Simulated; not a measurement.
# Cu4Ba4Te12Y4, r2SCAN: a self-consistent calculation at fixed positions

Program: an electronic-structure code (development build), plane waves with its own PAW datasets. The cell is a slab in vacuum. It was generated, and needn't be a real material.

## Input

Lengths are in Å, energies in eV and positions fractional. Keys for the starting density, mixing and convergence are left out.

```yaml
crystal:
  lattice:
    - [4.439144, 0.0, 0.0]
    - [-2.227273, 13.588417, 0.0]
    - [0.0, 0.0, 28.43705197]
  atoms:
    - { symbol: Cu, position: [0.618994, 0.673191, 0.34037317] }
    - { symbol: Cu, position: [0.950908, 0.356945, 0.5587756] }
    - { symbol: Cu, position: [0.800646, 0.97662, 0.47786567] }
    - { symbol: Cu, position: [0.14867, 0.690992, 0.6945217] }
    - { symbol: Ba, position: [0.513883, 0.506078, 0.46300468] }
    - { symbol: Ba, position: [0.905205, 0.211922, 0.68082889] }
    - { symbol: Ba, position: [0.880501, 0.159952, 0.35057732] }
    - { symbol: Ba, position: [0.20477, 0.850112, 0.56936937] }
    - { symbol: Te, position: [0.698234, 0.861432, 0.33711041] }
    - { symbol: Te, position: [0.070101, 0.567161, 0.55374088] }
    - { symbol: Te, position: [0.467653, 0.35564, 0.34680267] }
    - { symbol: Te, position: [0.833229, 0.046677, 0.56931204] }
    - { symbol: Te, position: [0.676116, 0.787819, 0.48408308] }
    - { symbol: Te, position: [0.045465, 0.489367, 0.70109419] }
    - { symbol: Te, position: [0.949762, 0.304653, 0.47228451] }
    - { symbol: Te, position: [0.30778, 0.005011, 0.68877059] }
    - { symbol: "Y", position: [0.197541, 0.834726, 0.40684696] }
    - { symbol: "Y", position: [0.543264, 0.527785, 0.62586353] }
    - { symbol: "Y", position: [0.043877, 0.472183, 0.29890581] }
    - { symbol: "Y", position: [0.409246, 0.170152, 0.51366276] }
    - { symbol: Te, position: [0.071723, 0.600431, 0.38352131] }
    - { symbol: Te, position: [0.46332, 0.315357, 0.60477269] }
    - { symbol: Te, position: [0.293293, 0.043317, 0.42866247] }
    - { symbol: Te, position: [0.673568, 0.742834, 0.64710566] }
kpoints:
  mp_grid: { grid: [4, 2, 1], shift: [0.0, 0.0, 0.0] }
magnetization:
  spin_polarized: false
scf:
  occupations: { method: fermi_dirac }
  lower_state_search: "off"
hamiltonian:
  pseudopotentials: { kind: paw }
  xc: r2scan
efield:
  axis: 3
  dipole_correction: true
  amplitude: 0.034
basis:
  ecutwfc: 500
```

## Result

- Free energy: -149785.7356 eV per cell, -6241.0723 eV per atom (its zero depends on the PAW datasets)
- Energy extrapolated to zero smearing: -149785.5741 eV per cell
- Valence electrons: 352
- k-points at the start of the run: 6
- Spin: not polarised

Electrons near each atom are the smooth valence density's integral over a sphere (radii in Å: Cu 1.40, Ba 1.40, Te 1.40, Y 1.40). The spheres may overlap, only waves up to 11 Å⁻¹ are summed, and the values aren't ionic charges.

| Atom | Electrons |
|---|---|
| Cu 1 | 18.30 |
| Cu 2 | 18.47 |
| Cu 3 | 18.41 |
| Cu 4 | 18.16 |
| Ba 5 | 7.33 |
| Ba 6 | 7.31 |
| Ba 7 | 7.32 |
| Ba 8 | 7.35 |
| Te 9 | 14.24 |
| Te 10 | 14.23 |
| Te 11 | 14.20 |
| Te 12 | 14.17 |
| Te 13 | 14.25 |
| Te 14 | 14.14 |
| Te 15 | 14.27 |
| Te 16 | 13.98 |
| Y 17 | 8.77 |
| Y 18 | 8.79 |
| Y 19 | 8.72 |
| Y 20 | 8.71 |
| Te 21 | 14.25 |
| Te 22 | 14.30 |
| Te 23 | 14.31 |
| Te 24 | 14.20 |

Long-wave Fourier components of the smooth valence density, as its integral over the cell times exp(-iG·r), in electrons:

| h k l | d, Å | Re | Im |
|---|---|---|---|
| 0 0 1 | 28.437 | -250 | 17.1 |
| 0 0 2 | 14.219 | 47.6 | -7.30 |
| 0 1 0 | 13.588 | -20.4 | 20.0 |
| 0 1 1 | 12.261 | 8.07 | -8.93 |
| 0 1 -1 | 12.261 | -3.43 | 0.63 |
| 0 1 2 | 9.824 | 12.0 | -13.3 |
| 0 1 -2 | 9.824 | 46.6 | -38.6 |
| 0 0 3 | 9.479 | 65.6 | -11.6 |
| 0 1 3 | 7.774 | -10.7 | 14.8 |
| 0 1 -3 | 7.774 | -65.7 | 59.5 |
| 0 0 4 | 7.109 | -31.0 | 3.45 |
| 0 2 0 | 6.794 | 5.85 | 6.86 |
| 0 2 1 | 6.608 | 7.53 | -8.10 |
| 0 2 -1 | 6.608 | -16.3 | -16.0 |

This state isn't known to be the ground state.
